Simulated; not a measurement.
# PrNi, r2SCAN: a self-consistent calculation at fixed positions

Program: an electronic-structure code (development build), plane waves with its own PAW datasets. The cell is a known structure type with other elements put in, then strained and with its atoms displaced. It was generated, and needn't be a real material.

## Input

Lengths are in Å, energies in eV and positions fractional. Keys for the starting density, mixing and convergence are left out.

```yaml
crystal:
  lattice:
    - [3.463407, -0.001511, -0.006878]
    - [-0.001511, 3.47508, 0.021055]
    - [-0.006878, 0.021055, 3.478578]
  atoms:
    - { symbol: Pr, position: [0.561932, 0.50287, 0.589642], spin: 2.0 }
    - { symbol: Ni, position: [0.029922, 0.029412, 0.01455], spin: 2.0 }
kpoints:
  mp_grid: { grid: [5, 5, 5], shift: [0.0, 0.0, 0.0] }
magnetization:
  spin_polarized: true
scf:
  occupations: { method: gaussian, width: 0.1119 }
hamiltonian:
  pseudopotentials: { kind: paw }
  xc: r2scan
basis:
  ecutwfc: 500
```

## Result

- Free energy: -12794.2472 eV per cell, -6397.1236 eV per atom (its zero depends on the PAW datasets)
- Energy extrapolated to zero smearing: -12794.2405 eV per cell
- Valence electrons: 31
- k-points at the start of the run: 63
- Spin: collinear
- Total spin moment of the cell: about 2.5 μB

Electrons near each atom are the smooth valence density's integral over a sphere (radii in Å: Pr 1.40, Ni 1.38). The spheres may overlap, only waves up to 11 Å⁻¹ are summed, and the values aren't ionic charges. The spin moments are the program's own, from other spheres that don't overlap.

| Atom | Electrons | Spin moment, μB |
|---|---|---|
| Pr 1 | 10.56 | 2.16 |
| Ni 2 | 17.56 | -0.03 |

Long-wave Fourier components of the smooth valence density, as its integral over the cell times exp(-iG·r), in electrons:

| h k l | d, Å | Re | Im |
|---|---|---|---|
| 0 0 1 | 3.478 | 8.81 | 2.33 |
| 0 1 0 | 3.475 | 7.58 | -2.58 |
| 1 0 0 | 3.463 | 8.09 | -0.15 |
| 0 1 1 | 2.473 | 15.2 | -5.57 |
| 1 0 -1 | 2.459 | 16.1 | -0.48 |
| 1 -1 0 | 2.454 | 15.9 | -1.48 |
| 1 1 0 | 2.452 | 15.0 | -6.02 |
| 1 0 1 | 2.449 | 14.0 | -6.59 |
| 0 1 -1 | 2.444 | 15.5 | 0.91 |
| 1 -1 -1 | 2.016 | 7.96 | 0.44 |
| 1 1 1 | 2.010 | 7.93 | -2.59 |
| 1 1 -1 | 1.999 | 7.56 | -3.29 |
| 1 -1 1 | 1.995 | 8.88 | 1.03 |
| 0 0 2 | 1.739 | 9.68 | -2.93 |

This state isn't known to be the ground state. An open f shell has many self-consistent states, and a run often ends in a higher one.
